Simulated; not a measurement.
# Si2Cu2Lu2, r2SCAN: a self-consistent calculation at fixed positions

Program: an electronic-structure code (development build), plane waves with its own PAW datasets. The cell matches entry 1542222 of the Crystallography Open Database, at 0.978 times its volume per atom.

## Input

Lengths are in Å, energies in eV and positions fractional. Keys for the starting density, mixing and convergence are left out.

```yaml
crystal:
  lattice:
    - [4.09972548, 0.0, 0.0]
    - [-2.04986274, 3.55046153, 0.0]
    - [0.0, 0.0, 6.98839404]
  atoms:
    - { symbol: Si, position: [0.3333, 0.6667, 0.75] }
    - { symbol: Si, position: [0.6666, 0.3333, 0.25] }
    - { symbol: Cu, position: [0.3333, 0.6667, 0.25] }
    - { symbol: Cu, position: [0.6666, 0.3333, 0.75] }
    - { symbol: Lu, position: [0.0, 0.0, 0.0] }
    - { symbol: Lu, position: [0.0, 0.0, 0.5] }
kpoints:
  mp_grid: { grid: [5, 5, 3], shift: [0.0, 0.0, 0.5] }
magnetization:
  spin_polarized: false
scf:
  occupations: { method: cold, width: 0.2477 }
  lower_state_search: "off"
hamiltonian:
  pseudopotentials: { kind: paw }
  xc: r2scan
basis:
  ecutwfc: 500
```

## Result

- Free energy: -44032.1227 eV per cell, -7338.6871 eV per atom (its zero depends on the PAW datasets)
- Energy extrapolated to zero smearing: -44032.1149 eV per cell
- Valence electrons: 96
- k-points at the start of the run: 18
- Spin: not polarised

Electrons near each atom are the smooth valence density's integral over a sphere (radii in Å: Si 1.40, Cu 1.40, Lu 1.40). The spheres may overlap, only waves up to 11 Å⁻¹ are summed, and the values aren't ionic charges.

| Atom | Electrons |
|---|---|
| Si 1 | 3.57 |
| Si 2 | 3.57 |
| Cu 3 | 18.93 |
| Cu 4 | 18.93 |
| Lu 5 | 22.88 |
| Lu 6 | 22.88 |

Long-wave Fourier components of the smooth valence density, as its integral over the cell times exp(-iG·r), in electrons:

| h k l | d, Å | Re | Im |
|---|---|---|---|
| 1 0 0 | 3.550 | 20.2 | -0.01 |
| 1 -1 0 | 3.550 | 20.2 | -0.01 |
| 0 1 0 | 3.550 | 20.2 | 0.00 |
| 0 0 2 | 3.494 | 2.99 | 0.00 |
| 1 0 1 | 3.165 | -23.6 | -0.01 |
| 1 0 -1 | 3.165 | 23.6 | 0.01 |
| 1 -1 1 | 3.165 | 23.6 | 0.01 |
| 1 -1 -1 | 3.165 | -23.6 | -0.01 |
| 0 1 1 | 3.165 | 23.6 | 0.00 |
| 0 1 -1 | 3.165 | -23.6 | 0.00 |
| 1 0 2 | 2.490 | 44.1 | 0.00 |
| 1 0 -2 | 2.490 | 44.1 | 0.00 |
| 1 -1 2 | 2.490 | 44.1 | 0.00 |
| 1 -1 -2 | 2.490 | 44.1 | 0.00 |

This state isn't known to be the ground state.
